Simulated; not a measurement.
# ScSi2, PBE: a self-consistent calculation at fixed positions

Program: an electronic-structure code (development build), plane waves with its own PAW datasets. The cell matches entry 1538810 of the Crystallography Open Database, at 0.979 times its volume per atom.

## Input

Lengths are in Å, energies in eV and positions fractional. Keys for the starting density, mixing and convergence are left out.

```yaml
crystal:
  lattice:
    - [1.816772, 3.146738, 0.0]
    - [-1.816772, 3.146738, 0.0]
    - [0.0, 0.0, 3.842025]
  atoms:
    - { symbol: Sc, position: [0.0, 0.0, 0.0] }
    - { symbol: Si, position: [0.3333, 0.3334, 0.5] }
    - { symbol: Si, position: [0.6666, 0.6667, 0.5] }
kpoints:
  mp_grid: { grid: [6, 6, 5], shift: [0.0, 0.0, 0.0] }
magnetization:
  spin_polarized: false
scf:
  occupations: { method: fermi_dirac }
  lower_state_search: "off"
hamiltonian:
  pseudopotentials: { kind: paw }
  xc: pbe
basis:
  ecutwfc: 420
```

## Result

- Free energy: -3407.5713 eV per cell, -1135.8571 eV per atom (its zero depends on the PAW datasets)
- Energy extrapolated to zero smearing: -3407.5479 eV per cell
- Valence electrons: 19
- k-points at the start of the run: 39
- Spin: not polarised

Electrons near each atom are the smooth valence density's integral over a sphere (radii in Å: Sc 1.40, Si 1.40). The spheres may overlap, only waves up to 11 Å⁻¹ are summed, and the values aren't ionic charges.

| Atom | Electrons |
|---|---|
| Sc 1 | 9.77 |
| Si 2 | 4.33 |
| Si 3 | 4.33 |

Long-wave Fourier components of the smooth valence density, as its integral over the cell times exp(-iG·r), in electrons:

| h k l | d, Å | Re | Im |
|---|---|---|---|
| 0 0 1 | 3.842 | 3.83 | 0.00 |
| 0 1 0 | 3.147 | 5.33 | 0.00 |
| 1 0 0 | 3.147 | 5.33 | 0.00 |
| 1 1 0 | 3.147 | 5.33 | 0.00 |
| 0 1 1 | 2.434 | 5.68 | 0.00 |
| 0 1 -1 | 2.434 | 5.68 | 0.00 |
| 1 0 1 | 2.434 | 5.68 | 0.00 |
| 1 0 -1 | 2.434 | 5.68 | 0.00 |
| 1 1 1 | 2.434 | 5.68 | 0.00 |
| 1 1 -1 | 2.434 | 5.68 | 0.00 |
| 0 0 2 | 1.921 | 3.87 | 0.00 |
| 1 -1 0 | 1.817 | 3.28 | 0.00 |
| 1 2 0 | 1.817 | 3.28 | 0.00 |
| 2 1 0 | 1.817 | 3.28 | 0.00 |

This state isn't known to be the ground state.
